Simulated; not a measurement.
# O4Co2Li2, PBEsol: a self-consistent calculation at fixed positions

Program: an electronic-structure code (development build), plane waves with its own PAW datasets. The cell is strained, with displaced atoms. It was generated, and needn't be a real material.

## Input

Lengths are in Å, energies in eV and positions fractional. Keys for the starting density, mixing and convergence are left out.

```yaml
crystal:
  lattice:
    - [4.413791, 2.287611, -0.078503]
    - [-1.57508, 2.467428, 0.028415]
    - [1.382304, 0.765776, 4.650122]
  atoms:
    - { symbol: O, position: [0.251139, 0.522208, 0.661788] }
    - { symbol: O, position: [0.755402, 0.066313, 0.671989] }
    - { symbol: O, position: [0.212002, 0.034317, 0.350388] }
    - { symbol: O, position: [0.686381, 0.417209, 0.332309] }
    - { symbol: Co, position: [0.026688, 0.04331, 0.055589] }
    - { symbol: Co, position: [0.529543, 0.50228, 0.980262] }
    - { symbol: Li, position: [0.983039, 0.469689, 0.481463] }
    - { symbol: Li, position: [0.487733, 0.031427, 0.486757] }
kpoints:
  mp_grid: { grid: [4, 6, 4], shift: [0.0, 0.5, 0.5] }
magnetization:
  spin_polarized: false
scf:
  occupations: { method: fermi_dirac }
  lower_state_search: "off"
hamiltonian:
  pseudopotentials: { kind: paw }
  xc: pbesol
total_charge: -1
basis:
  ecutwfc: 420
```

## Result

- Free energy: -12817.3878 eV per cell, -1602.1735 eV per atom (its zero depends on the PAW datasets)
- Energy extrapolated to zero smearing: -12817.2011 eV per cell
- Valence electrons: 65
- k-points at the start of the run: 48
- Spin: not polarised

Electrons near each atom are the smooth valence density's integral over a sphere (radii in Å: O 0.95, Co 1.39, Li 1.40). The spheres may overlap, only waves up to 11 Å⁻¹ are summed, and the values aren't ionic charges.

| Atom | Electrons |
|---|---|
| O 1 | 5.54 |
| O 2 | 5.61 |
| O 3 | 5.63 |
| O 4 | 5.66 |
| Co 5 | 16.53 |
| Co 6 | 16.45 |
| Li 7 | 6.20 |
| Li 8 | 7.01 |

Long-wave Fourier components of the smooth valence density, as its integral over the cell times exp(-iG·r), in electrons:

| h k l | d, Å | Re | Im |
|---|---|---|---|
| 1 0 0 | 4.713 | -0.64 | 0.05 |
| 0 0 1 | 4.674 | 12.6 | -3.37 |
| 1 0 1 | 3.986 | -1.62 | -4.50 |
| 0 1 0 | 2.915 | -0.31 | -8.17 |
| 1 0 -1 | 2.903 | 0.63 | 5.96 |
| 1 -1 0 | 2.587 | 18.6 | -1.00 |
| 0 1 1 | 2.493 | -3.80 | -5.48 |
| 0 1 -1 | 2.454 | 1.29 | 5.11 |
| 1 -1 1 | 2.426 | 13.1 | -4.95 |
| 2 0 1 | 2.424 | 18.9 | -9.99 |
| 1 0 2 | 2.409 | -3.30 | -10.6 |
| 1 1 0 | 2.384 | 22.4 | -6.10 |
| 2 0 0 | 2.356 | 10.7 | -10.9 |
| 0 0 2 | 2.337 | 15.5 | -3.36 |

This state isn't known to be the ground state.
